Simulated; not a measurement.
# I2NC4H3, a composed functional: a self-consistent calculation at fixed positions

Program: an electronic-structure code (development build), plane waves with its own PAW datasets. The cell is a crystal's, with a point defect. It was generated, and needn't be a real material.

## Input

Lengths are in Å, energies in eV and positions fractional. Keys for the starting density, mixing and convergence are left out.

```yaml
crystal:
  lattice:
    - [-3.286458, 0.053769, 3.075177]
    - [3.327879, -0.05933, 3.120662]
    - [-0.120673, 8.458347, 3.090286]
  atoms:
    - { symbol: I, position: [0.035565, 0.01714, 0.66043] }
    - { symbol: I, position: [0.698378, 0.667856, 0.339473] }
    - { symbol: "N", position: [0.787693, 0.758046, 0.993404] }
    - { symbol: C, position: [0.757664, 0.744919, 0.864909] }
    - { symbol: C, position: [0.593801, 0.602433, 0.134412] }
    - { symbol: C, position: [0.51579, 0.509673, 0.851264] }
    - { symbol: H, position: [0.485247, 0.499667, 0.766246] }
    - { symbol: H, position: [0.216356, 0.251174, 0.262221] }
    - { symbol: C, position: [0.340632, 0.339031, 0.99952] }
    - { symbol: H, position: [0.181064, 0.181776, 0.998165] }
kpoints:
  mp_grid: { grid: [4, 4, 2], shift: [0.0, 0.5, 0.0] }
magnetization:
  spin_polarized: false
scf:
  occupations: { method: fermi_dirac }
  lower_state_search: "off"
hamiltonian:
  pseudopotentials: { kind: paw }
  xc:
    exchange: { pbe: { weight: 1.0, kappa: 1.213, mu: 0.2274 } }
    correlation: pbe
total_charge: 1
basis:
  ecutwfc: 420
```

## Result

- Free energy: -16487.6345 eV per cell, -1648.7635 eV per atom (its zero depends on the PAW datasets)
- Energy extrapolated to zero smearing: -16487.5585 eV per cell
- Valence electrons: 57
- k-points at the start of the run: 16
- Spin: not polarised

Electrons near each atom are the smooth valence density's integral over a sphere (radii in Å: I 1.40, N 1.02, C 1.06, H 0.66). The spheres may overlap, only waves up to 11 Å⁻¹ are summed, and the values aren't ionic charges.

| Atom | Electrons |
|---|---|
| I 1 | 15.09 |
| I 2 | 14.96 |
| N 3 | 5.63 |
| C 4 | 4.83 |
| C 5 | 3.89 |
| C 6 | 4.75 |
| H 7 | 1.28 |
| H 8 | 0.40 |
| C 9 | 4.09 |
| H 10 | 0.99 |

Long-wave Fourier components of the smooth valence density, as its integral over the cell times exp(-iG·r), in electrons:

| h k l | d, Å | Re | Im |
|---|---|---|---|
| 0 0 1 | 8.457 | -0.21 | 3.26 |
| 0 1 0 | 4.422 | -0.88 | 14.8 |
| 0 1 1 | 4.369 | 0.65 | 13.5 |
| 1 0 1 | 4.364 | 2.38 | 11.6 |
| 1 0 0 | 4.317 | 2.16 | 14.0 |
| 0 0 2 | 4.229 | -6.30 | 3.48 |
| 0 1 -1 | 3.584 | -14.9 | -14.0 |
| 1 0 2 | 3.551 | -15.5 | -16.6 |
| 0 1 2 | 3.500 | -12.9 | -18.9 |
| 1 0 -1 | 3.476 | -16.5 | -11.8 |
| 1 -1 0 | 3.305 | 36.6 | -3.94 |
| 1 -1 1 | 3.115 | -0.26 | 3.33 |
| 1 1 1 | 3.098 | -11.0 | 21.7 |
| 1 -1 -1 | 3.044 | 0.21 | -1.48 |

This state isn't known to be the ground state.
